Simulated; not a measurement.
# Ni2Si2Yb, PBE: a self-consistent calculation at fixed positions

Program: an electronic-structure code (development build), plane waves with its own PAW datasets. The cell matches entry 1537821 of the Crystallography Open Database, at 0.969 times its volume per atom.

## Input

Lengths are in Å, energies in eV and positions fractional. Keys for the starting density, mixing and convergence are left out.

```yaml
crystal:
  lattice:
    - [-1.92955703, 1.92955703, 4.70663487]
    - [1.92955703, -1.92955703, 4.70663487]
    - [1.92955703, 1.92955703, -4.70663487]
  atoms:
    - { symbol: Ni, position: [0.75, 0.25, 0.5], spin: 2.0 }
    - { symbol: Ni, position: [0.25, 0.75, 0.5], spin: 2.0 }
    - { symbol: Si, position: [0.375, 0.375, 0.0] }
    - { symbol: Si, position: [0.625, 0.625, 0.0] }
    - { symbol: Yb, position: [0.0, 0.0, 0.0], spin: 1.0 }
kpoints:
  mp_grid: { grid: [5, 5, 7], shift: [0.5, 0.5, 0.5] }
magnetization:
  spin_polarized: true
scf:
  occupations: { method: fermi_dirac, width: 0.056 }
hamiltonian:
  pseudopotentials: { kind: paw }
  xc: pbe
basis:
  ecutwfc: 420
```

## Result

- Free energy: -26749.6506 eV per cell, -5349.9301 eV per atom (its zero depends on the PAW datasets)
- Energy extrapolated to zero smearing: -26749.6217 eV per cell
- Valence electrons: 68
- k-points at the start of the run: 54
- Spin: collinear, with every site's spin moment under 0.01 μB

Electrons near each atom are the smooth valence density's integral over a sphere (radii in Å: Ni 1.38, Si 1.40, Yb 1.40). The spheres may overlap, only waves up to 11 Å⁻¹ are summed, and the values aren't ionic charges.

| Atom | Electrons |
|---|---|
| Ni 1 | 18.21 |
| Ni 2 | 18.21 |
| Si 3 | 3.92 |
| Si 4 | 3.92 |
| Yb 5 | 22.20 |

Long-wave Fourier components of the smooth valence density, as its integral over the cell times exp(-iG·r), in electrons:

| h k l | d, Å | Re | Im |
|---|---|---|---|
| 1 1 -1 | 4.707 | -11.7 | 0.00 |
| 0 1 0 | 3.571 | 15.7 | 0.00 |
| 0 1 -1 | 3.571 | 15.7 | 0.00 |
| 1 0 0 | 3.571 | 15.7 | 0.00 |
| 1 0 -1 | 3.571 | 15.7 | 0.00 |
| 0 0 1 | 2.729 | -8.92 | 0.00 |
| 1 -1 0 | 2.729 | -8.92 | 0.00 |
| 1 2 -2 | 2.435 | 14.9 | 0.00 |
| 1 2 -1 | 2.435 | 14.9 | 0.00 |
| 2 1 -2 | 2.435 | 14.9 | 0.00 |
| 2 1 -1 | 2.435 | 14.9 | 0.00 |
| 0 2 -1 | 2.361 | 37.5 | 0.00 |
| 1 1 0 | 2.361 | 37.5 | 0.00 |
| 1 1 -2 | 2.361 | 37.5 | 0.00 |

This state isn't known to be the ground state.
